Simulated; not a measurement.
# Fe2Ag2Sn2, r2SCAN: a self-consistent calculation at fixed positions

Program: an electronic-structure code (development build), plane waves with its own PAW datasets. The cell is a known structure type with other elements put in, then strained and with its atoms displaced. It was generated, and needn't be a real material.

## Input

Lengths are in Å, energies in eV and positions fractional. Keys for the starting density, mixing and convergence are left out.

```yaml
crystal:
  lattice:
    - [2.193976, 3.792334, 0.001828]
    - [-2.175911, 3.781903, 0.0065]
    - [-0.007317, 0.00753, 6.801842]
  atoms:
    - { symbol: Fe, position: [0.942835, 0.039739, 0.043936] }
    - { symbol: Fe, position: [0.982199, 0.0386, 0.516732] }
    - { symbol: Ag, position: [0.372019, 0.244684, 0.72024] }
    - { symbol: Ag, position: [0.559033, 0.789105, 0.171903] }
    - { symbol: Sn, position: [0.342668, 0.391473, 0.357437] }
    - { symbol: Sn, position: [0.614732, 0.685558, 0.834889] }
kpoints:
  mp_grid: { grid: [5, 5, 3], shift: [0.5, 0.5, 0.0] }
magnetization:
  spin_polarized: false
scf:
  occupations: { method: fermi_dirac }
  lower_state_search: "off"
hamiltonian:
  pseudopotentials: { kind: paw }
  xc: r2scan
basis:
  ecutwfc: 500
```

## Result

- Free energy: -36249.0128 eV per cell, -6041.5021 eV per atom (its zero depends on the PAW datasets)
- Energy extrapolated to zero smearing: -36248.8752 eV per cell
- Valence electrons: 98
- k-points at the start of the run: 38
- Spin: not polarised

Electrons near each atom are the smooth valence density's integral over a sphere (radii in Å: Fe 1.40, Ag 1.40, Sn 1.40). The spheres may overlap, only waves up to 11 Å⁻¹ are summed, and the values aren't ionic charges.

| Atom | Electrons |
|---|---|
| Fe 1 | 15.36 |
| Fe 2 | 15.35 |
| Ag 3 | 18.50 |
| Ag 4 | 18.48 |
| Sn 5 | 12.40 |
| Sn 6 | 12.67 |

Long-wave Fourier components of the smooth valence density, as its integral over the cell times exp(-iG·r), in electrons:

| h k l | d, Å | Re | Im |
|---|---|---|---|
| 0 0 1 | 6.802 | 3.04 | 0.23 |
| 1 0 0 | 3.793 | -11.5 | -0.93 |
| 1 1 0 | 3.787 | 2.31 | -1.97 |
| 0 1 0 | 3.777 | 17.6 | -3.89 |
| 0 0 2 | 3.401 | -4.20 | -8.67 |
| 1 0 -1 | 3.314 | -9.69 | 16.3 |
| 1 1 1 | 3.312 | -6.99 | -20.5 |
| 1 0 1 | 3.312 | -1.51 | 12.5 |
| 0 1 1 | 3.306 | 16.5 | 14.2 |
| 1 1 -1 | 3.306 | 0.93 | -7.07 |
| 0 1 -1 | 3.298 | -9.35 | 18.3 |
| 1 1 2 | 2.533 | 25.5 | -2.26 |
| 1 0 -2 | 2.533 | 30.0 | 12.5 |
| 0 1 2 | 2.531 | 20.5 | -19.6 |

This state isn't known to be the ground state.
